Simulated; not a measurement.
# S4K2Cr2, r2SCAN +U: a self-consistent calculation at fixed positions

Program: an electronic-structure code (development build), plane waves with its own PAW datasets. The cell matches entry 1538538 of the Crystallography Open Database, at 1.024 times its volume per atom.

## Input

Lengths are in Å, energies in eV and positions fractional. Keys for the starting density, mixing and convergence are left out.

```yaml
crystal:
  lattice:
    - [1.82323703, 1.05264978, 7.1088405]
    - [-3.64647407, 2.10529956, 14.217681]
    - [0.0, -2.10528948, 7.1088405]
  atoms:
    - { symbol: S, position: [0.276, 0.138, 0.276] }
    - { symbol: S, position: [0.276, 0.638, 0.276] }
    - { symbol: S, position: [0.724, 0.362, 0.724] }
    - { symbol: S, position: [0.724, 0.862, 0.724] }
    - { symbol: K, position: [0.5, 0.25, 0.5] }
    - { symbol: K, position: [0.5, 0.75, 0.5] }
    - { symbol: Cr, position: [0.0, 0.0, 0.0], spin: 3.0 }
    - { symbol: Cr, position: [0.0, 0.5, 0.0], spin: 3.0 }
kpoints:
  mp_grid: { grid: [6, 3, 6], shift: [0.5, 0.0, 0.5] }
magnetization:
  spin_polarized: true
scf:
  occupations: { method: gaussian, width: 0.0375 }
hamiltonian:
  pseudopotentials: { kind: paw }
  xc: r2scan
  hubbard:
    projectors: all-electron-ortho-atomic
    sites: [{ species: Cr, l: d, u: 6.84, j: 0.61 }]
basis:
  ecutwfc: 500
```

## Result

- Free energy: -13477.4272 eV per cell, -1684.6784 eV per atom (its zero depends on the PAW datasets)
- Energy extrapolated to zero smearing: -13477.4272 eV per cell
- Valence electrons: 70
- k-points at the start of the run: 33
- Spin: collinear
- Total spin moment of the cell: about 6.0 μB

Electrons near each atom are the smooth valence density's integral over a sphere (radii in Å: S 1.32, K 1.40, Cr 1.40). The spheres may overlap, only waves up to 11 Å⁻¹ are summed, and the values aren't ionic charges. The spin moments are the program's own, from other spheres that don't overlap.

| Atom | Electrons | Spin moment, μB |
|---|---|---|
| S 1 | 5.48 | -0.22 |
| S 2 | 5.48 | -0.22 |
| S 3 | 5.48 | -0.22 |
| S 4 | 5.48 | -0.22 |
| K 5 | 7.88 | -0.01 |
| K 6 | 7.88 | -0.01 |
| Cr 7 | 13.25 | 3.17 |
| Cr 8 | 13.25 | 3.17 |

Long-wave Fourier components of the smooth valence density, as its integral over the cell times exp(-iG·r), in electrons:

| h k l | d, Å | Re | Im |
|---|---|---|---|
| 1 2 1 | 7.109 | 19.8 | 0.00 |
| 2 4 2 | 3.554 | 24.1 | 0.00 |
| 0 2 0 | 3.124 | 6.75 | 0.00 |
| 0 0 1 | 3.124 | 6.75 | 0.00 |
| 1 0 0 | 3.124 | 6.75 | 0.00 |
| 1 2 0 | 3.028 | 18.5 | 0.00 |
| 0 2 1 | 3.028 | 18.5 | 0.00 |
| 1 0 1 | 3.028 | 18.5 | 0.00 |
| 1 4 1 | 2.717 | 33.7 | 0.00 |
| 2 2 1 | 2.717 | 33.7 | 0.00 |
| 1 2 2 | 2.717 | 33.7 | 0.00 |
| 2 4 1 | 2.538 | 2.62 | 0.00 |
| 1 4 2 | 2.538 | 2.62 | 0.00 |
| 2 2 2 | 2.538 | 2.62 | 0.00 |

This state isn't known to be the ground state.
